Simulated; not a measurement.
# Ba2S6Ta2, BLYP: a self-consistent calculation at fixed positions

Program: an electronic-structure code (development build), plane waves with its own PAW datasets. The cell is strained, with displaced atoms. It was generated, and needn't be a real material.

## Input

Lengths are in Å, energies in eV and positions fractional. Keys for the starting density, mixing and convergence are left out.

```yaml
crystal:
  lattice:
    - [7.002166, -0.010758, 0.016323]
    - [-3.5104, 6.06572, -0.027505]
    - [0.013695, -0.01874, 5.894195]
  atoms:
    - { symbol: Ba, position: [0.354578, 0.762089, 0.754273] }
    - { symbol: Ba, position: [0.653221, 0.298242, 0.267812] }
    - { symbol: S, position: [0.187665, 0.333575, 0.268052] }
    - { symbol: S, position: [0.832951, 0.132231, 0.738456] }
    - { symbol: S, position: [0.627346, 0.803511, 0.280122] }
    - { symbol: S, position: [0.782321, 0.607591, 0.743208] }
    - { symbol: S, position: [0.224232, 0.86293, 0.243213] }
    - { symbol: S, position: [0.349174, 0.205975, 0.779163] }
    - { symbol: Ta, position: [0.021445, 0.047386, 0.020456] }
    - { symbol: Ta, position: [0.986431, 0.990507, 0.51366] }
kpoints:
  mp_grid: { grid: [3, 3, 3], shift: [0.5, 0.5, 0.5] }
magnetization:
  spin_polarized: false
scf:
  occupations: { method: cold, width: 0.0326 }
  lower_state_search: "off"
hamiltonian:
  pseudopotentials: { kind: paw }
  xc: blyp
basis:
  ecutwfc: 420
```

## Result

- Free energy: -37301.5678 eV per cell, -3730.1568 eV per atom (its zero depends on the PAW datasets)
- Energy extrapolated to zero smearing: -37301.5673 eV per cell
- Valence electrons: 82
- k-points at the start of the run: 14
- Spin: not polarised

Electrons near each atom are the smooth valence density's integral over a sphere (radii in Å: Ba 1.40, S 1.32, Ta 1.40). The spheres may overlap, only waves up to 11 Å⁻¹ are summed, and the values aren't ionic charges.

| Atom | Electrons |
|---|---|
| Ba 1 | 7.34 |
| Ba 2 | 7.32 |
| S 3 | 5.51 |
| S 4 | 5.69 |
| S 5 | 5.31 |
| S 6 | 5.23 |
| S 7 | 5.36 |
| S 8 | 5.40 |
| Ta 9 | 11.25 |
| Ta 10 | 11.23 |

Long-wave Fourier components of the smooth valence density, as its integral over the cell times exp(-iG·r), in electrons:

| h k l | d, Å | Re | Im |
|---|---|---|---|
| 1 -1 0 | 6.071 | 16.6 | 1.12 |
| 0 1 0 | 6.060 | 22.5 | -3.19 |
| 1 0 0 | 6.055 | 12.4 | -1.07 |
| 0 0 1 | 5.894 | -1.61 | -0.38 |
| 1 -1 1 | 4.244 | -0.71 | -0.25 |
| 0 1 -1 | 4.239 | 3.44 | -3.54 |
| 1 0 1 | 4.225 | -0.63 | -3.43 |
| 1 0 -1 | 4.222 | 0.50 | -4.43 |
| 1 -1 -1 | 4.214 | 0.35 | -0.06 |
| 0 1 1 | 4.212 | -3.39 | -2.84 |
| 1 -2 0 | 3.504 | 14.3 | 9.65 |
| 2 -1 0 | 3.501 | 17.3 | 3.58 |
| 1 1 0 | 3.495 | 15.8 | -6.85 |
| 2 -2 0 | 3.035 | 6.14 | 3.94 |

This state isn't known to be the ground state.
